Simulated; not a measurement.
# SrCuO3, B3LYP: a self-consistent calculation at fixed positions

Program: an electronic-structure code (development build), plane waves with its own PAW datasets. The cell is a known structure type with other elements put in, then strained and with its atoms displaced. It was generated, and needn't be a real material.

## Input

Lengths are in Å, energies in eV and positions fractional. Keys for the starting density, mixing and convergence are left out.

```yaml
crystal:
  lattice:
    - [3.860455, 0.024625, 0.031286]
    - [0.024625, 3.828271, -0.012045]
    - [0.031286, -0.012045, 3.950398]
  atoms:
    - { symbol: Sr, position: [0.510564, 0.495439, 0.503787], spin: 0.0 }
    - { symbol: Cu, position: [0.975378, 0.994047, 0.010894], spin: 1.0 }
    - { symbol: O, position: [0.485749, 0.993344, 0.019893], spin: 0.0 }
    - { symbol: O, position: [0.009107, 0.526577, 0.99526], spin: 0.0 }
    - { symbol: O, position: [0.984155, 0.007759, 0.501456], spin: 0.0 }
kpoints:
  mp_grid: { grid: [5, 5, 5], shift: [0, 0, 0] }
magnetization:
  spin_polarized: true
scf:
  occupations: { method: gaussian, width: 0.0345 }
hamiltonian:
  pseudopotentials: { kind: paw }
  xc: b3lyp
basis:
  ecutwfc: 420
```

## Result

- Free energy: -11894.7955 eV per cell, -2378.9591 eV per atom (its zero depends on the PAW datasets)
- Energy extrapolated to zero smearing: -11894.7954 eV per cell
- Valence electrons: 47
- k-points at the start of the run: 63
- Spin: collinear, with every site's spin moment under 0.01 μB

Electrons near each atom are the smooth valence density's integral over a sphere (radii in Å: Sr 1.40, Cu 1.40, O 0.95). The spheres may overlap, only waves up to 11 Å⁻¹ are summed, and the values aren't ionic charges.

| Atom | Electrons |
|---|---|
| Sr 1 | 8.01 |
| Cu 2 | 19.59 |
| O 3 | 5.63 |
| O 4 | 5.65 |
| O 5 | 5.61 |

Long-wave Fourier components of the smooth valence density, as its integral over the cell times exp(-iG·r), in electrons:

| h k l | d, Å | Re | Im |
|---|---|---|---|
| 0 0 1 | 3.950 | 14.7 | -1.38 |
| 1 0 0 | 3.860 | 14.6 | 2.58 |
| 0 1 0 | 3.828 | 14.8 | 1.24 |
| 1 0 1 | 2.783 | 13.7 | 0.47 |
| 0 1 -1 | 2.758 | 13.6 | 3.39 |
| 0 1 1 | 2.740 | 13.6 | 0.07 |
| 1 0 -1 | 2.739 | 13.3 | 1.14 |
| 1 1 0 | 2.736 | 13.5 | 3.09 |
| 1 -1 0 | 2.701 | 13.3 | 1.17 |
| 1 1 1 | 2.256 | -1.23 | 2.23 |
| 1 -1 1 | 2.246 | -1.07 | 0.26 |
| 1 1 -1 | 2.242 | -1.33 | 3.01 |
| 1 -1 -1 | 2.213 | -1.12 | 1.06 |
| 0 0 2 | 1.975 | 22.1 | -2.24 |

This state isn't known to be the ground state.
